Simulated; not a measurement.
# LuP2Mn2, r2SCAN: a self-consistent calculation at fixed positions

Program: an electronic-structure code (development build), plane waves with its own PAW datasets. The cell is a known structure type with other elements put in, at an estimated volume. It was generated, and needn't be a real material.

## Input

Lengths are in Å, energies in eV and positions fractional. Keys for the starting density, mixing and convergence are left out.

```yaml
crystal:
  lattice:
    - [2.011978, 3.484845, 0.0]
    - [-2.011978, 3.484845, 0.0]
    - [0.0, 0.0, 6.831886]
  atoms:
    - { symbol: Lu, position: [0.0, 0.0, 0.0] }
    - { symbol: P, position: [0.3333, 0.3334, 0.26] }
    - { symbol: P, position: [0.6667, 0.6666, 0.74] }
    - { symbol: Mn, position: [0.3333, 0.3334, 0.62] }
    - { symbol: Mn, position: [0.6667, 0.6666, 0.38] }
kpoints:
  mp_grid: { grid: [5, 5, 3], shift: [0.0, 0.0, 0.5] }
magnetization:
  spin_polarized: false
scf:
  occupations: { method: fermi_dirac }
  lower_state_search: "off"
hamiltonian:
  pseudopotentials: { kind: paw }
  xc: r2scan
basis:
  ecutwfc: 500
```

## Result

- Free energy: -24071.3587 eV per cell, -4814.2717 eV per atom (its zero depends on the PAW datasets)
- Energy extrapolated to zero smearing: -24071.2348 eV per cell
- Valence electrons: 65
- k-points at the start of the run: 24
- Spin: not polarised

Electrons near each atom are the smooth valence density's integral over a sphere (radii in Å: Lu 1.40, P 1.39, Mn 1.40). The spheres may overlap, only waves up to 11 Å⁻¹ are summed, and the values aren't ionic charges.

| Atom | Electrons |
|---|---|
| Lu 1 | 22.70 |
| P 2 | 4.67 |
| P 3 | 4.67 |
| Mn 4 | 14.41 |
| Mn 5 | 14.41 |

Long-wave Fourier components of the smooth valence density, as its integral over the cell times exp(-iG·r), in electrons:

| h k l | d, Å | Re | Im |
|---|---|---|---|
| 0 0 1 | 6.832 | 2.08 | 0.00 |
| 0 1 0 | 3.485 | 4.85 | 0.00 |
| 1 0 0 | 3.485 | 4.86 | 0.00 |
| 1 1 0 | 3.485 | 4.86 | 0.00 |
| 0 0 2 | 3.416 | 15.2 | 0.00 |
| 0 1 1 | 3.104 | 34.6 | 0.00 |
| 0 1 -1 | 3.104 | 16.0 | 0.00 |
| 1 0 1 | 3.104 | 34.6 | 0.00 |
| 1 0 -1 | 3.104 | 16.0 | 0.00 |
| 1 1 1 | 3.104 | 16.0 | 0.00 |
| 1 1 -1 | 3.104 | 34.6 | 0.00 |
| 0 1 2 | 2.439 | 0.13 | 0.00 |
| 0 1 -2 | 2.439 | 30.6 | 0.00 |
| 1 0 2 | 2.439 | 0.12 | 0.00 |

This state isn't known to be the ground state.
